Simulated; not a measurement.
# Zn2Te2N4H8, r2SCAN: a self-consistent calculation at fixed positions

Program: an electronic-structure code (development build), plane waves with its own PAW datasets. The cell is strained, with displaced atoms. It was generated, and needn't be a real material.

## Input

Lengths are in Å, energies in eV and positions fractional. Keys for the starting density, mixing and convergence are left out.

```yaml
crystal:
  lattice:
    - [4.307719, -0.003473, -0.001883]
    - [-0.00568, 7.038416, -0.01971]
    - [-1.159564, -0.019659, 7.340992]
  atoms:
    - { symbol: Zn, position: [0.787909, 0.95201, 0.562095] }
    - { symbol: Zn, position: [0.214908, 0.459888, 0.445106] }
    - { symbol: Te, position: [0.785681, 0.333411, 0.63407] }
    - { symbol: Te, position: [0.20665, 0.829127, 0.379802] }
    - { symbol: "N", position: [0.810418, 0.83892, 0.820963] }
    - { symbol: "N", position: [0.182612, 0.325148, 0.172514] }
    - { symbol: H, position: [0.79203, 0.689523, 0.796777] }
    - { symbol: H, position: [0.191872, 0.198941, 0.21031] }
    - { symbol: H, position: [0.034783, 0.848937, 0.889785] }
    - { symbol: H, position: [0.948452, 0.367475, 0.119308] }
    - { symbol: "N", position: [0.615633, 0.909701, 0.934245] }
    - { symbol: "N", position: [0.412391, 0.410852, 0.068269] }
    - { symbol: H, position: [0.630925, 0.04659, 0.919273] }
    - { symbol: H, position: [0.380579, 0.54273, 0.084324] }
    - { symbol: H, position: [0.767913, 0.876743, 0.06482] }
    - { symbol: H, position: [0.252966, 0.375549, 0.929951] }
kpoints:
  mp_grid: { grid: [4, 3, 3], shift: [0.0, 0.5, 0.0] }
magnetization:
  spin_polarized: false
scf:
  occupations: { method: cold, width: 0.0443 }
  lower_state_search: "off"
hamiltonian:
  pseudopotentials: { kind: paw }
  xc: r2scan
basis:
  ecutwfc: 500
```

## Result

- Free energy: -22309.5931 eV per cell, -1394.3496 eV per atom (its zero depends on the PAW datasets)
- Energy extrapolated to zero smearing: -22309.5931 eV per cell
- Valence electrons: 84
- k-points at the start of the run: 19
- Spin: not polarised

Electrons near each atom are the smooth valence density's integral over a sphere (radii in Å: Zn 1.40, Te 1.40, N 1.02, H 0.66). The spheres may overlap, only waves up to 11 Å⁻¹ are summed, and the values aren't ionic charges.

| Atom | Electrons |
|---|---|
| Zn 1 | 11.27 |
| Zn 2 | 11.17 |
| Te 3 | 14.17 |
| Te 4 | 14.21 |
| N 5 | 5.63 |
| N 6 | 5.51 |
| H 7 | 0.88 |
| H 8 | 1.13 |
| H 9 | 0.96 |
| H 10 | 0.87 |
| N 11 | 5.59 |
| N 12 | 5.35 |
| H 13 | 1.06 |
| H 14 | 1.12 |
| H 15 | 0.83 |
| H 16 | 0.74 |

Long-wave Fourier components of the smooth valence density, as its integral over the cell times exp(-iG·r), in electrons:

| h k l | d, Å | Re | Im |
|---|---|---|---|
| 0 0 1 | 7.340 | -23.3 | 1.33 |
| 0 1 0 | 7.038 | -0.28 | 0.54 |
| 0 1 -1 | 5.095 | -3.90 | -6.63 |
| 0 1 1 | 5.066 | 4.22 | 3.90 |
| 1 0 0 | 4.255 | 7.79 | 0.87 |
| 1 0 -1 | 3.960 | 19.8 | 1.39 |
| 0 0 2 | 3.670 | 14.4 | -0.79 |
| 1 -1 0 | 3.645 | -2.91 | 14.7 |
| 1 1 0 | 3.637 | 4.39 | 16.0 |
| 0 2 0 | 3.519 | 3.52 | 42.3 |
| 1 0 1 | 3.454 | -41.0 | 1.19 |
| 1 1 -1 | 3.452 | -13.9 | -2.15 |
| 1 -1 -1 | 3.450 | 14.4 | -0.84 |
| 0 1 -2 | 3.262 | 22.9 | -4.96 |

This state isn't known to be the ground state.
